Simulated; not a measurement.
# Ga2Na2Si4K4, PBE: a self-consistent calculation at fixed positions

Program: an electronic-structure code (development build), plane waves with its own PAW datasets. The cell is a known structure type with other elements put in, at an estimated volume. It was generated, and needn't be a real material.

## Input

Lengths are in Å, energies in eV and positions fractional. Keys for the starting density, mixing and convergence are left out.

```yaml
crystal:
  lattice:
    - [0.0, 0.0, 6.350658]
    - [6.504749, 0.0, 0.0]
    - [3.252374, 7.15333, -3.175329]
  atoms:
    - { symbol: Ga, position: [0.75, 0.5, 0.0] }
    - { symbol: Ga, position: [0.25, 0.5, 0.0] }
    - { symbol: Na, position: [0.25, 0.0, 0.0] }
    - { symbol: Na, position: [0.75, 0.0, 0.0] }
    - { symbol: Si, position: [0.59463, 0.60684, 0.18926] }
    - { symbol: Si, position: [0.40537, 0.39316, 0.81074] }
    - { symbol: Si, position: [0.90537, 0.7961, 0.81074] }
    - { symbol: Si, position: [0.09463, 0.2039, 0.18926] }
    - { symbol: K, position: [0.82584, 0.41583, 0.65168] }
    - { symbol: K, position: [0.17416, 0.58417, 0.34832] }
    - { symbol: K, position: [0.67416, 0.06751, 0.34832] }
    - { symbol: K, position: [0.32584, 0.93249, 0.65168] }
kpoints:
  mp_grid: { grid: [3, 3, 3], shift: [0.0, 0.0, 0.0] }
magnetization:
  spin_polarized: false
scf:
  occupations: { method: fermi_dirac }
  lower_state_search: "off"
hamiltonian:
  pseudopotentials: { kind: paw }
  xc: pbe
basis:
  ecutwfc: 420
```

## Result

- Free energy: -19231.5665 eV per cell, -1602.6305 eV per atom (its zero depends on the PAW datasets)
- Energy extrapolated to zero smearing: -19231.4663 eV per cell
- Valence electrons: 96
- k-points at the start of the run: 8
- Spin: not polarised

Electrons near each atom are the smooth valence density's integral over a sphere (radii in Å: Ga 1.40, Na 1.40, Si 1.40, K 1.40). The spheres may overlap, only waves up to 11 Å⁻¹ are summed, and the values aren't ionic charges.

| Atom | Electrons |
|---|---|
| Ga 1 | 12.26 |
| Ga 2 | 12.26 |
| Na 3 | 8.46 |
| Na 4 | 8.46 |
| Si 5 | 3.22 |
| Si 6 | 3.22 |
| Si 7 | 3.22 |
| Si 8 | 3.22 |
| K 9 | 7.88 |
| K 10 | 7.88 |
| K 11 | 7.88 |
| K 12 | 7.88 |

Long-wave Fourier components of the smooth valence density, as its integral over the cell times exp(-iG·r), in electrons:

| h k l | d, Å | Re | Im |
|---|---|---|---|
| 0 0 1 | 7.153 | 27.5 | 0.00 |
| 0 1 0 | 5.921 | -9.37 | 0.00 |
| 0 1 1 | 5.921 | -9.37 | 0.00 |
| 0 1 2 | 3.846 | -6.52 | 0.00 |
| 0 1 -1 | 3.846 | -6.52 | 0.00 |
| 1 1 1 | 3.836 | 12.9 | 0.00 |
| 1 -1 0 | 3.836 | -12.9 | 0.00 |
| 1 -1 -2 | 3.836 | 12.9 | 0.00 |
| 1 1 -1 | 3.836 | -12.9 | 0.00 |
| 0 0 2 | 3.577 | 21.4 | 0.00 |
| 0 2 1 | 3.252 | 6.78 | 0.00 |
| 2 0 -1 | 3.175 | -5.89 | 0.00 |
| 0 2 0 | 2.961 | 41.5 | 0.00 |
| 0 2 2 | 2.961 | 41.5 | 0.00 |

This state isn't known to be the ground state.
